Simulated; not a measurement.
# Ba2MnWO6, r2SCAN: a self-consistent calculation at fixed positions

Program: an electronic-structure code (development build), plane waves with its own PAW datasets. The cell is a known structure type with other elements put in, then strained and with its atoms displaced. It was generated, and needn't be a real material.

## Input

Lengths are in Å, energies in eV and positions fractional. Keys for the starting density, mixing and convergence are left out.

```yaml
crystal:
  lattice:
    - [0.090144, 4.196843, 4.206585]
    - [3.952961, 0.129506, 4.167223]
    - [3.943392, 4.147912, 0.139075]
  atoms:
    - { symbol: Ba, position: [0.257068, 0.268368, 0.218285] }
    - { symbol: Ba, position: [0.737519, 0.74953, 0.753429] }
    - { symbol: Mn, position: [0.002161, 0.020975, 0.972768] }
    - { symbol: W, position: [0.479866, 0.497589, 0.528094] }
    - { symbol: O, position: [0.743643, 0.268252, 0.264843] }
    - { symbol: O, position: [0.245037, 0.739983, 0.280639] }
    - { symbol: O, position: [0.268769, 0.761296, 0.723686] }
    - { symbol: O, position: [0.736134, 0.277317, 0.728937] }
    - { symbol: O, position: [0.264975, 0.256314, 0.73222] }
    - { symbol: O, position: [0.739311, 0.735463, 0.263428] }
kpoints:
  mp_grid: { grid: [4, 4, 4], shift: [0.5, 0.0, 0.0] }
magnetization:
  spin_polarized: false
scf:
  occupations: { method: fermi_dirac }
  lower_state_search: "off"
hamiltonian:
  pseudopotentials: { kind: paw }
  xc: r2scan
basis:
  ecutwfc: 500
```

## Result

- Free energy: -29650.5349 eV per cell, -2965.0535 eV per atom (its zero depends on the PAW datasets)
- Energy extrapolated to zero smearing: -29650.4374 eV per cell
- Valence electrons: 85
- k-points at the start of the run: 32
- Spin: not polarised

Electrons near each atom are the smooth valence density's integral over a sphere (radii in Å: Ba 1.40, Mn 1.40, W 1.40, O 0.95). The spheres may overlap, only waves up to 11 Å⁻¹ are summed, and the values aren't ionic charges.

| Atom | Electrons |
|---|---|
| Ba 1 | 7.42 |
| Ba 2 | 7.42 |
| Mn 3 | 14.52 |
| W 4 | 13.64 |
| O 5 | 5.76 |
| O 6 | 5.73 |
| O 7 | 5.86 |
| O 8 | 5.80 |
| O 9 | 5.80 |
| O 10 | 5.71 |

Long-wave Fourier components of the smooth valence density, as the integral over the cell of the density times exp(-iG·r), in electrons:

| h k l | d, Å | Re | Im |
|---|---|---|---|
| 1 1 1 | 4.800 | 0.35 | 0.75 |
| 1 0 0 | 4.656 | -0.30 | -1.33 |
| 0 1 0 | 4.605 | -0.61 | -1.62 |
| 0 0 1 | 4.590 | -0.47 | 3.81 |
| 1 1 0 | 4.114 | 20.8 | -1.44 |
| 1 0 1 | 4.104 | 21.1 | -0.05 |
| 0 1 1 | 3.902 | 20.9 | -1.21 |
| 2 1 1 | 2.970 | 15.0 | -0.40 |
| 1 2 1 | 2.866 | 14.4 | -0.75 |
| 1 1 2 | 2.856 | 14.2 | 2.76 |
| 0 1 -1 | 2.845 | 13.7 | -3.61 |
| 1 -1 0 | 2.801 | 13.9 | 0.57 |
| 1 0 -1 | 2.797 | 13.5 | 1.35 |
| 2 2 1 | 2.519 | 4.34 | -1.67 |

This state isn't known to be the ground state. Spin polarisation was switched off, and a magnetic state may lie much lower.
